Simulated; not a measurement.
# BiS4Cu3, r2SCAN: a self-consistent calculation at fixed positions

Program: an electronic-structure code (development build), plane waves with its own PAW datasets. The cell is a known structure type with other elements put in, at an estimated volume. It was generated, and needn't be a real material.

## Input

Lengths are in Å, energies in eV and positions fractional. Keys for the starting density, mixing and convergence are left out.

```yaml
crystal:
  lattice:
    - [0.0, 5.5168616, 0.0]
    - [5.5168616, 0.0, 0.0]
    - [2.75843029, 2.75843029, -5.5168616]
  atoms:
    - { symbol: Bi, position: [0.0, 0.0, 0.0] }
    - { symbol: S, position: [0.375, 0.375, 0.75] }
    - { symbol: S, position: [0.625, 0.125, 0.25] }
    - { symbol: S, position: [0.875, 0.875, 0.75] }
    - { symbol: S, position: [0.125, 0.625, 0.25] }
    - { symbol: Cu, position: [0.75, 0.25, 0.5] }
    - { symbol: Cu, position: [0.25, 0.75, 0.5] }
    - { symbol: Cu, position: [0.5, 0.5, 0.0] }
kpoints:
  mp_grid: { grid: [4, 4, 3], shift: [0.5, 0.5, 0.0] }
magnetization:
  spin_polarized: true
scf:
  occupations: { method: fermi_dirac, width: 0.0631 }
hamiltonian:
  pseudopotentials: { kind: paw }
  xc: r2scan
basis:
  ecutwfc: 500
```

## Result

- Free energy: -35929.1325 eV per cell, -4491.1416 eV per atom (its zero depends on the PAW datasets)
- Energy extrapolated to zero smearing: -35929.1250 eV per cell
- Valence electrons: 96
- k-points at the start of the run: 16
- Spin: collinear, with every site's spin moment under 0.01 μB

Electrons near each atom are the smooth valence density's integral over a sphere (radii in Å: Bi 1.40, S 1.32, Cu 1.40). The spheres may overlap, only waves up to 11 Å⁻¹ are summed, and the values aren't ionic charges.

| Atom | Electrons |
|---|---|
| Bi 1 | 13.06 |
| S 2 | 5.44 |
| S 3 | 5.44 |
| S 4 | 5.44 |
| S 5 | 5.44 |
| Cu 6 | 18.50 |
| Cu 7 | 18.50 |
| Cu 8 | 18.50 |

Long-wave Fourier components of the smooth valence density, as its integral over the cell times exp(-iG·r), in electrons:

| h k l | d, Å | Re | Im |
|---|---|---|---|
| 0 0 1 | 5.517 | -5.46 | 0.00 |
| 0 1 0 | 4.934 | -5.72 | 0.00 |
| 0 1 1 | 4.934 | -5.72 | 0.00 |
| 1 0 0 | 4.934 | -5.72 | 0.00 |
| 1 0 1 | 4.934 | -5.72 | 0.00 |
| 1 1 1 | 3.901 | -6.34 | 0.00 |
| 1 -1 0 | 3.901 | -6.34 | 0.00 |
| 1 1 0 | 3.185 | 53.2 | 11.6 |
| 1 -1 1 | 3.185 | 53.2 | 11.6 |
| 1 -1 -1 | 3.185 | 53.2 | -11.6 |
| 1 1 2 | 3.185 | 53.2 | -11.6 |
| 0 1 2 | 3.060 | -6.83 | 0.00 |
| 0 1 -1 | 3.060 | -6.83 | 0.00 |
| 1 0 2 | 3.060 | -6.83 | 0.00 |

This state isn't known to be the ground state.
